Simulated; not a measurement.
# CuO2Ca2Cl2, r2SCAN +U: a self-consistent calculation at fixed positions

Program: an electronic-structure code (development build), plane waves with its own PAW datasets. The cell is strained, with displaced atoms. It was generated, and needn't be a real material.

## Input

Lengths are in Å, energies in eV and positions fractional. Keys for the starting density, mixing and convergence are left out.

```yaml
crystal:
  lattice:
    - [-0.023309, 3.904039, 0.041946]
    - [3.975532, -0.023309, 0.007445]
    - [1.961692, 1.859126, -7.627152]
  atoms:
    - { symbol: Cu, position: [0.03519, 0.01588, 0.981322], spin: 0.06 }
    - { symbol: O, position: [0.511602, 0.999657, 0.006619], spin: 0.6 }
    - { symbol: O, position: [0.001051, 0.503858, 0.994274], spin: 0.6 }
    - { symbol: Ca, position: [0.439923, 0.432032, 0.178142], spin: 0.6 }
    - { symbol: Ca, position: [0.593978, 0.601462, 0.823689], spin: 0.6 }
    - { symbol: Cl, position: [0.147943, 0.194734, 0.636869], spin: 0.6 }
    - { symbol: Cl, position: [0.847604, 0.850647, 0.37694], spin: 0.6 }
kpoints:
  mp_grid: { grid: [5, 5, 3], shift: [0.5, 0.5, 0.5] }
magnetization:
  spin_polarized: true
scf:
  occupations: { method: fermi_dirac }
  lower_state_search: "off"
hamiltonian:
  pseudopotentials: { kind: paw }
  xc: r2scan
  hubbard:
    projectors: all-electron-ortho-atomic
    sites: [{ species: Cu, l: d, u_eff: 2.08 }]
basis:
  ecutwfc: 500
```

## Result

- Free energy: -13588.5529 eV per cell, -1941.2218 eV per atom (its zero depends on the PAW datasets)
- Valence electrons: 65
- Spin: collinear
- Total spin moment of the cell: about 0.7 μB

Electrons near each atom are the smooth valence density's integral over a sphere (radii in Å: Cu 1.40, O 0.95, Ca 1.40, Cl 1.28). The spheres may overlap, only waves up to 11 Å⁻¹ are summed, and the values aren't ionic charges. The spin moments are the program's own, from other spheres that don't overlap.

| Atom | Electrons | Spin moment, μB |
|---|---|---|
| Cu 1 | 19.01 | 0.49 |
| O 2 | 5.75 | 0.09 |
| O 3 | 5.75 | 0.09 |
| Ca 4 | 8.51 | 0.00 |
| Ca 5 | 8.51 | 0.00 |
| Cl 6 | 6.23 | 0.01 |
| Cl 7 | 6.21 | 0.01 |

Eigenvalues of the Hubbard occupation matrices (spin up; spin down):

- Cu 1 3d: 0.94 0.99 1.00 1.00 1.00; 0.50 0.98 0.99 1.00 1.00

Long-wave Fourier components of the smooth valence density, as the integral over the cell of the density times exp(-iG·r), in electrons:

| h k l | d, Å | Re | Im |
|---|---|---|---|
| 0 0 1 | 7.651 | 28.6 | 2.40 |
| 0 1 0 | 3.851 | 8.72 | -0.84 |
| 0 1 1 | 3.844 | 7.72 | 0.66 |
| 0 0 2 | 3.825 | 17.0 | 3.79 |
| 1 0 0 | 3.802 | 9.21 | -1.78 |
| 1 0 1 | 3.763 | 6.86 | 0.24 |
| 0 1 -1 | 3.141 | 7.88 | -2.03 |
| 1 0 -1 | 3.132 | 6.64 | -5.42 |
| 0 1 2 | 3.129 | 9.18 | 2.81 |
| 1 0 2 | 3.068 | 10.3 | 1.46 |
| 1 -1 0 | 2.802 | 22.0 | -0.49 |
| 1 1 1 | 2.769 | 21.0 | -5.63 |
| 1 -1 -1 | 2.642 | 6.62 | -3.65 |
| 1 -1 1 | 2.620 | 5.04 | -0.30 |

This state isn't known to be the ground state.
